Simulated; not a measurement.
# MnPt3, PBE0: a self-consistent calculation at fixed positions

Program: an electronic-structure code (development build), plane waves with its own PAW datasets. The cell is a known structure type with other elements put in, at an estimated volume. It was generated, and needn't be a real material.

## Input

Lengths are in Å, energies in eV and positions fractional. Keys for the starting density, mixing and convergence are left out.

```yaml
crystal:
  lattice:
    - [3.775288, 0.0, 0.0]
    - [0.0, 3.775288, 0.0]
    - [0.0, 0.0, 3.619606]
  atoms:
    - { symbol: Mn, position: [0.0, 0.0, 0.0], spin: 4.5 }
    - { symbol: Pt, position: [0.5, 0.5, 0.0] }
    - { symbol: Pt, position: [0.0, 0.5, 0.5] }
    - { symbol: Pt, position: [0.5, 0.0, 0.5] }
kpoints:
  mp_grid: { grid: [3, 3, 3], shift: [0, 0, 0] }
magnetization:
  spin_polarized: true
scf:
  occupations: { method: fermi_dirac }
hamiltonian:
  pseudopotentials: { kind: paw }
  xc: pbe0
basis:
  ecutwfc: 420
```

## Result

The hybrid ran on the mesh above. Its free energy and density were then corrected to a 5×5×5 mesh, by adding the change that a PBE run showed between the two meshes.

- Free energy: -41466.6202 eV per cell, -10366.6551 eV per atom (its zero depends on the PAW datasets)
- Valence electrons: 69
- Spin: collinear
- Total spin moment of the cell: about 4.0 μB

Electrons near each atom are the smooth valence density's integral over a sphere (radii in Å: Mn 1.40, Pt 1.40). The spheres may overlap, only waves up to 11 Å⁻¹ are summed, and the values aren't ionic charges. The spin moments are the program's own, from other spheres that don't overlap.

| Atom | Electrons | Spin moment, μB |
|---|---|---|
| Mn 1 | 14.84 | 4.02 |
| Pt 2 | 17.58 | 0.12 |
| Pt 3 | 17.54 | 0.15 |
| Pt 4 | 17.54 | 0.15 |

Long-wave Fourier components of the smooth valence density, as its integral over the cell times exp(-iG·r), in electrons:

| h k l | d, Å | Re | Im |
|---|---|---|---|
| 0 1 0 | 3.775 | -1.26 | 0.00 |
| 1 0 0 | 3.775 | -1.26 | 0.00 |
| 0 0 1 | 3.620 | -1.12 | 0.00 |
| 1 1 0 | 2.670 | -0.05 | 0.00 |
| 1 -1 0 | 2.670 | -0.04 | 0.00 |
| 0 1 1 | 2.613 | 0.04 | 0.00 |
| 0 1 -1 | 2.613 | 0.04 | 0.00 |
| 1 0 1 | 2.613 | 0.04 | 0.00 |
| 1 0 -1 | 2.613 | 0.04 | 0.00 |
| 1 1 1 | 2.148 | 29.5 | 0.00 |
| 1 1 -1 | 2.148 | 29.5 | 0.00 |
| 1 -1 1 | 2.148 | 29.5 | 0.00 |
| 1 -1 -1 | 2.148 | 29.5 | 0.00 |
| 0 2 0 | 1.888 | 24.2 | 0.00 |

This state isn't known to be the ground state.
